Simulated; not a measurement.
# Co2Ga4, RPBE: a self-consistent calculation at fixed positions

Program: an electronic-structure code (development build), plane waves with its own PAW datasets. The cell is a known structure type with other elements put in, then strained and with its atoms displaced. It was generated, and needn't be a real material.

## Input

Lengths are in Å, energies in eV and positions fractional. Keys for the starting density, mixing and convergence are left out.

```yaml
crystal:
  lattice:
    - [0.002742, 4.714045, -0.008195]
    - [0.004566, -2.364584, 4.352131]
    - [4.084391, 2.359406, 0.001497]
  atoms:
    - { symbol: Co, position: [0.005247, 0.010653, 0.006358], spin: 3, spin_axis: [0.65465, 0.75593, -0.00042] }
    - { symbol: Co, position: [0.342093, 0.54723, 0.440013], spin: 3, spin_axis: [-1.0, -0.00023, -0.00137] }
    - { symbol: Ga, position: [0.698084, 0.97541, 0.697011] }
    - { symbol: Ga, position: [0.287634, 0.037118, 0.328767] }
    - { symbol: Ga, position: [0.575407, 0.551005, 0.862097] }
    - { symbol: Ga, position: [0.008137, 0.534104, 0.123901] }
kpoints:
  mp_grid: { grid: [5, 4, 5], shift: [0.0, 0.0, 0.0] }
magnetization:
  noncollinear: true
  spin_orbit: false
scf:
  occupations: { method: cold, width: 0.1515 }
hamiltonian:
  pseudopotentials: { kind: paw }
  xc: rpbe
basis:
  ecutwfc: 420
```

## Result

- Free energy: -25414.5062 eV per cell, -4235.7510 eV per atom (its zero depends on the PAW datasets)
- Energy extrapolated to zero smearing: -25414.5093 eV per cell
- Valence electrons: 86
- k-points at the start of the run: 51
- Spin: spinor wavefunctions
- Total spin moment of the cell: about (0.0, 0.0, 0.0) μB

Electrons near each atom are the smooth valence density's integral over a sphere (radii in Å: Co 1.39, Ga 1.40). The spheres may overlap, only waves up to 11 Å⁻¹ are summed, and the values aren't ionic charges. The spin moments are the program's own, under a smooth weight round each atom that overlaps its neighbours', so an atom can show some of a neighbour's spin and they needn't add up to the total.

| Atom | Electrons | Spin moment (x, y, z), μB |
|---|---|---|
| Co 1 | 16.75 | -0.01, 0.01, 0.00 |
| Co 2 | 16.71 | -0.02, 0.02, 0.00 |
| Ga 3 | 12.54 | 0.00, 0.00, 0.00 |
| Ga 4 | 12.38 | 0.00, 0.00, 0.00 |
| Ga 5 | 12.61 | 0.00, 0.00, 0.00 |
| Ga 6 | 12.33 | 0.00, 0.00, 0.00 |

Long-wave Fourier components of the smooth valence density, as its integral over the cell times exp(-iG·r), in electrons:

| h k l | d, Å | Re | Im |
|---|---|---|---|
| 0 1 0 | 4.348 | 0.98 | 8.14 |
| 0 0 1 | 4.083 | 6.83 | -4.58 |
| 1 -1 0 | 3.700 | 16.0 | 10.5 |
| 1 -1 1 | 3.700 | -3.04 | -1.55 |
| 1 0 1 | 3.695 | -1.30 | 1.88 |
| 1 0 0 | 3.688 | 1.78 | -8.23 |
| 0 1 1 | 2.981 | 2.13 | 3.85 |
| 0 1 -1 | 2.972 | 7.49 | -4.82 |
| 1 -2 0 | 2.368 | 12.2 | -8.07 |
| 1 -2 1 | 2.366 | -4.96 | 0.34 |
| 1 1 1 | 2.362 | -0.34 | -3.08 |
| 1 1 0 | 2.358 | 10.0 | 2.34 |
| 2 -1 1 | 2.357 | -1.50 | 8.17 |
| 1 0 2 | 2.277 | 23.3 | -28.0 |

This state isn't known to be the ground state.
